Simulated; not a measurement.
# In3GdCa2, r2SCAN0: a self-consistent calculation at fixed positions

Program: an electronic-structure code (development build), plane waves with its own PAW datasets. The cell is a known structure type with other elements put in, at an estimated volume. It was generated, and needn't be a real material.

## Input

Lengths are in Å, energies in eV and positions fractional. Keys for the starting density, mixing and convergence are left out.

```yaml
crystal:
  lattice:
    - [4.964205, 0.0, 0.0]
    - [-2.482103, 4.29913, 0.0]
    - [0.0, 0.0, 7.876006]
  atoms:
    - { symbol: In, position: [0.3333, 0.6667, 0.643], spin: 0.0 }
    - { symbol: In, position: [0.6667, 0.3333, 0.357], spin: 0.0 }
    - { symbol: In, position: [0.0, 0.0, 0.5], spin: 0.0 }
    - { symbol: Gd, position: [0.0, 0.0, 0.0], spin: 7.0 }
    - { symbol: Ca, position: [0.3333, 0.6667, 0.24612], spin: 0.0 }
    - { symbol: Ca, position: [0.6667, 0.3333, 0.75388], spin: 0.0 }
kpoints:
  mp_grid: { grid: [3, 3, 1], shift: [0, 0, 0] }
magnetization:
  spin_polarized: true
scf:
  occupations: { method: fermi_dirac }
hamiltonian:
  pseudopotentials: { kind: paw }
  xc: r2scan0
basis:
  ecutwfc: 500
```

## Result

The hybrid ran on the mesh above. Its free energy and density were then corrected to a 4×4×3 mesh, by adding the change that an r2SCAN run showed between the two meshes.

- Free energy: -29822.5942 eV per cell, -4970.4324 eV per atom (its zero depends on the PAW datasets)
- Valence electrons: 77
- k-points at the start of the run: 4
- Spin: collinear
- Total spin moment of the cell: about 9.0 μB

Electrons near each atom are the smooth valence density's integral over a sphere (radii in Å: In 1.40, Gd 1.40, Ca 1.40). The spheres may overlap, only waves up to 11 Å⁻¹ are summed, and the values aren't ionic charges. The spin moments are the program's own, from other spheres that don't overlap.

| Atom | Electrons | Spin moment, μB |
|---|---|---|
| In 1 | 11.54 | -0.04 |
| In 2 | 11.54 | -0.04 |
| In 3 | 11.46 | -0.06 |
| Gd 4 | 15.67 | 7.97 |
| Ca 5 | 8.50 | 0.11 |
| Ca 6 | 8.50 | 0.11 |

Long-wave Fourier components of the smooth valence density, as its integral over the cell times exp(-iG·r), in electrons:

| h k l | d, Å | Re | Im |
|---|---|---|---|
| 0 0 1 | 7.876 | -9.92 | 0.00 |
| 1 0 0 | 4.299 | 6.11 | 0.00 |
| 0 1 0 | 4.299 | 6.11 | 0.00 |
| 1 -1 0 | 4.299 | 6.09 | 0.00 |
| 0 0 2 | 3.938 | 4.10 | 0.00 |
| 0 1 1 | 3.774 | 7.77 | 0.00 |
| 0 1 -1 | 3.774 | 9.55 | 0.00 |
| 1 0 1 | 3.774 | 9.55 | 0.00 |
| 1 0 -1 | 3.774 | 7.77 | 0.00 |
| 1 -1 1 | 3.774 | 7.79 | 0.00 |
| 1 -1 -1 | 3.774 | 9.56 | 0.00 |
| 0 1 2 | 2.904 | 37.1 | 0.00 |
| 0 1 -2 | 2.904 | 11.6 | 0.00 |
| 1 0 2 | 2.904 | 11.6 | 0.00 |

This state isn't known to be the ground state.
